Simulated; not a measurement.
# Cr2As2, PBE: a self-consistent calculation at fixed positions

Program: an electronic-structure code (development build), plane waves with its own PAW datasets. The cell is a known structure type with other elements put in, at an estimated volume. It was generated, and needn't be a real material.

## Input

Lengths are in Å, energies in eV and positions fractional. Keys for the starting density, mixing and convergence are left out.

```yaml
crystal:
  lattice:
    - [5.27649371, 2.63824686, 2.63824686]
    - [2.63824686, 5.27649371, 2.63824686]
    - [2.63824686, 2.63824686, 5.27649371]
  atoms:
    - { symbol: Cr, position: [0.0, 0.0, 0.0], spin: 3.0 }
    - { symbol: Cr, position: [0.5, 0.5, 0.5], spin: 3.0 }
    - { symbol: As, position: [0.25, 0.25, 0.25] }
    - { symbol: As, position: [0.75, 0.75, 0.75] }
kpoints:
  mp_grid: { grid: [6, 6, 6], shift: [0.5, 0.5, 0.5] }
magnetization:
  spin_polarized: true
scf:
  occupations: { method: fermi_dirac }
hamiltonian:
  pseudopotentials: { kind: paw }
  xc: pbe
basis:
  ecutwfc: 420
```

## Result

- Free energy: -16467.6782 eV per cell, -4116.9196 eV per atom (its zero depends on the PAW datasets)
- Energy extrapolated to zero smearing: -16467.6425 eV per cell
- Valence electrons: 58
- k-points at the start of the run: 28
- Spin: collinear
- Total spin moment of the cell: about 6.0 μB

Electrons near each atom are the smooth valence density's integral over a sphere (radii in Å: Cr 1.40, As 1.40). The spheres may overlap, only waves up to 11 Å⁻¹ are summed, and the values aren't ionic charges. The spin moments are the program's own, from other spheres that don't overlap.

| Atom | Electrons | Spin moment, μB |
|---|---|---|
| Cr 1 | 13.11 | 3.00 |
| Cr 2 | 13.11 | 3.00 |
| As 3 | 14.19 | -0.20 |
| As 4 | 14.19 | -0.20 |

Long-wave Fourier components of the smooth valence density, as the integral over the cell of the density times exp(-iG·r), in electrons:

| h k l | d, Å | Re | Im |
|---|---|---|---|
| 2 2 2 | 3.046 | -1.43 | 0.00 |
| 0 1 1 | 3.046 | -1.43 | 0.00 |
| 1 0 1 | 3.046 | -1.43 | 0.00 |
| 1 1 0 | 3.046 | -1.43 | 0.00 |
| 1 1 2 | 2.638 | 35.4 | 0.00 |
| 2 1 1 | 2.638 | 35.4 | 0.00 |
| 1 2 1 | 2.638 | 35.4 | 0.00 |
| 3 3 2 | 1.865 | 25.6 | 0.00 |
| 2 3 3 | 1.865 | 25.6 | 0.00 |
| 3 2 3 | 1.865 | 25.6 | 0.00 |
| 1 0 -1 | 1.865 | 25.6 | 0.00 |
| 0 1 -1 | 1.865 | 25.6 | 0.00 |
| 1 -1 0 | 1.865 | 25.6 | 0.00 |
| 3 3 4 | 1.591 | -0.97 | 0.00 |

This state isn't known to be the ground state.
